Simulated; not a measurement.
# CaN6Ti, r2SCAN: a self-consistent calculation at fixed positions

Program: an electronic-structure code (development build), plane waves with its own PAW datasets. The cell is a known structure type with other elements put in, at an estimated volume. It was generated, and needn't be a real material.

## Input

Lengths are in Å, energies in eV and positions fractional. Keys for the starting density, mixing and convergence are left out.

```yaml
crystal:
  lattice:
    - [2.74038332, 1.58215658, 4.47502529]
    - [-2.74038332, 1.58215658, 4.47502529]
    - [-2.74038332, -4.74648064, 0.0]
  atoms:
    - { symbol: Ca, position: [0.0, 0.5, 0.5] }
    - { symbol: "N", position: [0.468, 0.724, 0.234] }
    - { symbol: "N", position: [0.958, 0.234, 0.724] }
    - { symbol: "N", position: [0.958, 0.234, 0.234] }
    - { symbol: "N", position: [0.532, 0.276, 0.766] }
    - { symbol: "N", position: [0.042, 0.766, 0.766] }
    - { symbol: "N", position: [0.042, 0.766, 0.276] }
    - { symbol: Ti, position: [0.0, 0.0, 0.0] }
kpoints:
  mp_grid: { grid: [5, 4, 4], shift: [0.0, 0.5, 0.5] }
magnetization:
  spin_polarized: false
scf:
  occupations: { method: fermi_dirac, width: 0.0501 }
  lower_state_search: "off"
hamiltonian:
  pseudopotentials: { kind: paw }
  xc: r2scan
basis:
  ecutwfc: 500
```

## Result

- Free energy: -6615.2549 eV per cell, -826.9069 eV per atom (its zero depends on the PAW datasets)
- Energy extrapolated to zero smearing: -6615.2216 eV per cell
- Valence electrons: 52
- k-points at the start of the run: 40
- Spin: not polarised

Electrons near each atom are the smooth valence density's integral over a sphere (radii in Å: Ca 1.40, N 1.02, Ti 1.40). The spheres may overlap, only waves up to 11 Å⁻¹ are summed, and the values aren't ionic charges.

| Atom | Electrons |
|---|---|
| Ca 1 | 9.63 |
| N 2 | 4.52 |
| N 3 | 4.52 |
| N 4 | 4.52 |
| N 5 | 4.52 |
| N 6 | 4.52 |
| N 7 | 4.52 |
| Ti 8 | 13.61 |

Long-wave Fourier components of the smooth valence density, as its integral over the cell times exp(-iG·r), in electrons:

| h k l | d, Å | Re | Im |
|---|---|---|---|
| 1 0 -1 | 4.475 | 2.09 | 0.00 |
| 0 0 1 | 4.475 | 2.09 | 0.00 |
| 0 1 0 | 4.475 | 2.09 | 0.00 |
| 1 1 0 | 4.475 | 10.8 | 0.00 |
| 1 0 0 | 3.876 | 22.9 | 0.00 |
| 1 1 -1 | 3.876 | 22.9 | 0.00 |
| 0 1 1 | 3.876 | 22.9 | 0.00 |
| 0 1 -1 | 2.740 | 6.25 | 0.00 |
| 1 -1 -1 | 2.740 | 6.26 | 0.00 |
| 1 0 -2 | 2.740 | 6.26 | 0.00 |
| 1 1 1 | 2.740 | 6.43 | 0.00 |
| 1 2 0 | 2.740 | 6.43 | 0.00 |
| 2 1 -1 | 2.740 | 6.42 | 0.00 |
| 1 1 -2 | 2.337 | -0.53 | 0.00 |

This state isn't known to be the ground state.
